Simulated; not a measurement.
# CuO2Ca2Br2, r2SCAN: a self-consistent calculation at fixed positions

Program: an electronic-structure code (development build), plane waves with its own PAW datasets. The cell matches entry 2002175 of the Crystallography Open Database, at 0.986 times its volume per atom.

## Input

Lengths are in Å, energies in eV and positions fractional. Keys for the starting density, mixing and convergence are left out.

```yaml
crystal:
  lattice:
    - [-1.92865174, 1.92865174, 8.59257899]
    - [1.92865174, -1.92865174, 8.59257899]
    - [1.92865174, 1.92865174, -8.59257899]
  atoms:
    - { symbol: Cu, position: [0.0, 0.0, 0.0] }
    - { symbol: O, position: [0.5, 0.0, 0.5] }
    - { symbol: O, position: [0.0, 0.5, 0.5] }
    - { symbol: Ca, position: [0.4097, 0.4097, 0.0] }
    - { symbol: Ca, position: [0.5903, 0.5903, 0.0] }
    - { symbol: Br, position: [0.1707, 0.1707, 0.0] }
    - { symbol: Br, position: [0.8293, 0.8293, 0.0] }
kpoints:
  mp_grid: { grid: [5, 5, 7], shift: [0.0, 0.0, 0.0] }
magnetization:
  spin_polarized: true
scf:
  occupations: { method: cold, width: 0.1736 }
hamiltonian:
  pseudopotentials: { kind: paw }
  xc: r2scan
basis:
  ecutwfc: 500
```

## Result

- Free energy: -17007.3281 eV per cell, -2429.6183 eV per atom (its zero depends on the PAW datasets)
- Energy extrapolated to zero smearing: -17007.3292 eV per cell
- Valence electrons: 65
- k-points at the start of the run: 54
- Spin: collinear
- Total spin moment of the cell: about -0.1 μB

Electrons near each atom are the smooth valence density's integral over a sphere (radii in Å: Cu 1.40, O 0.95, Ca 1.40, Br 1.40). The spheres may overlap, only waves up to 11 Å⁻¹ are summed, and the values aren't ionic charges. The spin moments are the program's own, from other spheres that don't overlap.

| Atom | Electrons | Spin moment, μB |
|---|---|---|
| Cu 1 | 19.30 | -0.07 |
| O 2 | 5.74 | -0.01 |
| O 3 | 5.74 | -0.01 |
| Ca 4 | 8.46 | 0.00 |
| Ca 5 | 8.46 | 0.00 |
| Br 6 | 6.15 | 0.00 |
| Br 7 | 6.15 | 0.00 |

Long-wave Fourier components of the smooth valence density, as its integral over the cell times exp(-iG·r), in electrons:

| h k l | d, Å | Re | Im |
|---|---|---|---|
| 1 1 -1 | 8.593 | 30.7 | 0.00 |
| 2 2 -2 | 4.296 | 14.2 | 0.00 |
| 1 0 -1 | 3.764 | 8.54 | 0.00 |
| 0 1 0 | 3.764 | 8.54 | 0.00 |
| 0 1 -1 | 3.764 | 8.54 | 0.00 |
| 1 0 0 | 3.764 | 8.54 | 0.00 |
| 2 1 -2 | 3.200 | 9.84 | 0.00 |
| 1 2 -2 | 3.200 | 9.84 | 0.00 |
| 1 2 -1 | 3.200 | 9.84 | 0.00 |
| 2 1 -1 | 3.200 | 9.84 | 0.00 |
| 3 3 -3 | 2.864 | 17.6 | 0.00 |
| 0 0 1 | 2.728 | 20.4 | 0.00 |
| 1 -1 0 | 2.728 | 20.4 | 0.00 |
| 1 1 -2 | 2.600 | 7.30 | 0.00 |

This state isn't known to be the ground state.
